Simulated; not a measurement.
# B3N6LiSr4, a composed functional: a self-consistent calculation at fixed positions

Program: an electronic-structure code (development build), plane waves with its own PAW datasets. The cell is strained, with displaced atoms. It was generated, and needn't be a real material.

## Input

Lengths are in Å, energies in eV and positions fractional. Keys for the starting density, mixing and convergence are left out.

```yaml
crystal:
  lattice:
    - [-3.728418, 3.737218, 3.818937]
    - [3.650674, -3.737162, 3.741138]
    - [3.675483, 3.684228, -3.818882]
  atoms:
    - { symbol: B, position: [0.008928, 0.498983, 0.493685] }
    - { symbol: B, position: [0.497958, 0.990811, 0.496922] }
    - { symbol: B, position: [0.490467, 0.505294, 0.009729] }
    - { symbol: "N", position: [0.978302, 0.302659, 0.309318] }
    - { symbol: "N", position: [0.325657, 0.012862, 0.326422] }
    - { symbol: "N", position: [0.003593, 0.678883, 0.679381] }
    - { symbol: "N", position: [0.705424, 0.027068, 0.692016] }
    - { symbol: "N", position: [0.307371, 0.310598, 0.998121] }
    - { symbol: "N", position: [0.685179, 0.681421, 0.996179] }
    - { symbol: Li, position: [0.997177, 0.999758, 0.003128] }
    - { symbol: Sr, position: [0.505724, 0.50082, 0.499613] }
    - { symbol: Sr, position: [0.498209, 0.005442, 0.995295] }
    - { symbol: Sr, position: [0.998744, 0.996421, 0.497042] }
    - { symbol: Sr, position: [0.017337, 0.492434, 0.993069] }
kpoints:
  mp_grid: { grid: [4, 4, 4], shift: [0.0, 0.0, 0.0] }
magnetization:
  spin_polarized: false
scf:
  occupations: { method: tetrahedron }
  lower_state_search: "off"
hamiltonian:
  pseudopotentials: { kind: paw }
  xc: { exchange: r2scan, correlation: pbesol }
basis:
  ecutwfc: 500
```

## Result

- Free energy: -17258.0258 eV per cell, -1232.7161 eV per atom (its zero depends on the PAW datasets)
- Valence electrons: 82
- k-points at the start of the run: 36
- Spin: not polarised

Electrons near each atom are the smooth valence density's integral over a sphere (radii in Å: B 1.15, N 1.02, Li 1.40, Sr 1.40). The spheres may overlap, only waves up to 11 Å⁻¹ are summed, and the values aren't ionic charges.

| Atom | Electrons |
|---|---|
| B 1 | 4.57 |
| B 2 | 4.26 |
| B 3 | 3.89 |
| N 4 | 5.20 |
| N 5 | 5.11 |
| N 6 | 5.12 |
| N 7 | 5.11 |
| N 8 | 5.11 |
| N 9 | 4.98 |
| Li 10 | 2.76 |
| Sr 11 | 8.08 |
| Sr 12 | 8.08 |
| Sr 13 | 8.09 |
| Sr 14 | 8.12 |

Long-wave Fourier components of the smooth valence density, as its integral over the cell times exp(-iG·r), in electrons:

| h k l | d, Å | Re | Im |
|---|---|---|---|
| 1 0 -1 | 5.316 | 1.70 | -1.65 |
| 0 1 -1 | 5.296 | 1.77 | -0.26 |
| 1 0 0 | 5.295 | 2.67 | 0.01 |
| 1 -1 0 | 5.251 | 1.61 | 0.82 |
| 0 1 0 | 5.206 | 2.32 | -1.67 |
| 0 0 1 | 5.176 | 2.05 | 0.34 |
| 1 1 -1 | 3.779 | -5.77 | 0.37 |
| 1 -1 1 | 3.710 | -5.15 | 0.92 |
| 1 -1 -1 | 3.662 | -4.90 | 2.23 |
| 2 0 -1 | 3.089 | -11.3 | -0.52 |
| 1 1 -2 | 3.074 | -11.8 | 1.45 |
| 2 -1 0 | 3.057 | -10.8 | 1.86 |
| 2 -1 -1 | 3.048 | -8.65 | 1.01 |
| 0 2 -1 | 3.046 | -10.6 | -0.01 |

This state isn't known to be the ground state.
